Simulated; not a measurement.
# Cu2Rh4Se8, PBE: a self-consistent calculation at fixed positions

Program: an electronic-structure code (development build), plane waves with its own PAW datasets. The cell is a known structure type with other elements put in, at an estimated volume. It was generated, and needn't be a real material.

## Input

Lengths are in Å, energies in eV and positions fractional. Keys for the starting density, mixing and convergence are left out.

```yaml
crystal:
  lattice:
    - [0.0, 7.27335, 0.0]
    - [7.27335, 0.0, 0.0]
    - [3.636675, 3.636675, -5.311416]
  atoms:
    - { symbol: Cu, position: [0.0, 0.0, 0.0] }
    - { symbol: Cu, position: [0.75, 0.25, 0.5] }
    - { symbol: Rh, position: [0.875, 0.625, 0.75] }
    - { symbol: Rh, position: [0.375, 0.625, 0.25] }
    - { symbol: Rh, position: [0.375, 0.625, 0.75] }
    - { symbol: Rh, position: [0.375, 0.125, 0.25] }
    - { symbol: Se, position: [0.629, 0.391, 0.218] }
    - { symbol: Se, position: [0.141, 0.403, 0.718] }
    - { symbol: Se, position: [0.153, 0.391, 0.218] }
    - { symbol: Se, position: [0.141, 0.879, 0.718] }
    - { symbol: Se, position: [0.121, 0.859, 0.282] }
    - { symbol: Se, position: [0.609, 0.371, 0.782] }
    - { symbol: Se, position: [0.597, 0.859, 0.282] }
    - { symbol: Se, position: [0.609, 0.847, 0.782] }
kpoints:
  mp_grid: { grid: [3, 3, 4], shift: [0.0, 0.0, 0.0] }
magnetization:
  spin_polarized: false
scf:
  occupations: { method: fermi_dirac }
  lower_state_search: "off"
hamiltonian:
  pseudopotentials: { kind: paw }
  xc: pbe
basis:
  ecutwfc: 420
```

## Result

- Free energy: -82620.0421 eV per cell, -5901.4316 eV per atom (its zero depends on the PAW datasets)
- Energy extrapolated to zero smearing: -82619.9183 eV per cell
- Valence electrons: 234
- k-points at the start of the run: 14
- Spin: not polarised

Electrons near each atom are the smooth valence density's integral over a sphere (radii in Å: Cu 1.40, Rh 1.40, Se 1.40). The spheres may overlap, only waves up to 11 Å⁻¹ are summed, and the values aren't ionic charges.

| Atom | Electrons |
|---|---|
| Cu 1 | 18.56 |
| Cu 2 | 18.56 |
| Rh 3 | 16.42 |
| Rh 4 | 16.42 |
| Rh 5 | 16.42 |
| Rh 6 | 16.42 |
| Se 7 | 15.10 |
| Se 8 | 15.10 |
| Se 9 | 15.10 |
| Se 10 | 15.10 |
| Se 11 | 15.10 |
| Se 12 | 15.10 |
| Se 13 | 15.10 |
| Se 14 | 15.10 |

Long-wave Fourier components of the smooth valence density, as its integral over the cell times exp(-iG·r), in electrons:

| h k l | d, Å | Re | Im |
|---|---|---|---|
| 0 1 0 | 6.001 | -10.7 | 10.7 |
| 0 1 1 | 6.001 | -10.7 | -10.7 |
| 1 0 0 | 6.001 | -10.7 | -10.7 |
| 1 0 1 | 6.001 | -10.7 | 10.7 |
| 1 1 0 | 3.695 | 32.9 | 0.00 |
| 1 1 2 | 3.695 | 32.9 | 0.00 |
| 1 -1 1 | 3.695 | 32.9 | 0.00 |
| 1 -1 -1 | 3.695 | 32.9 | 0.00 |
| 0 2 1 | 3.637 | 31.9 | 0.00 |
| 2 0 1 | 3.637 | 31.9 | 0.00 |
| 0 1 2 | 3.184 | 23.6 | -23.6 |
| 0 1 -1 | 3.184 | 23.6 | 23.6 |
| 1 0 2 | 3.184 | 23.6 | 23.6 |
| 1 0 -1 | 3.184 | 23.6 | -23.6 |

This state isn't known to be the ground state.
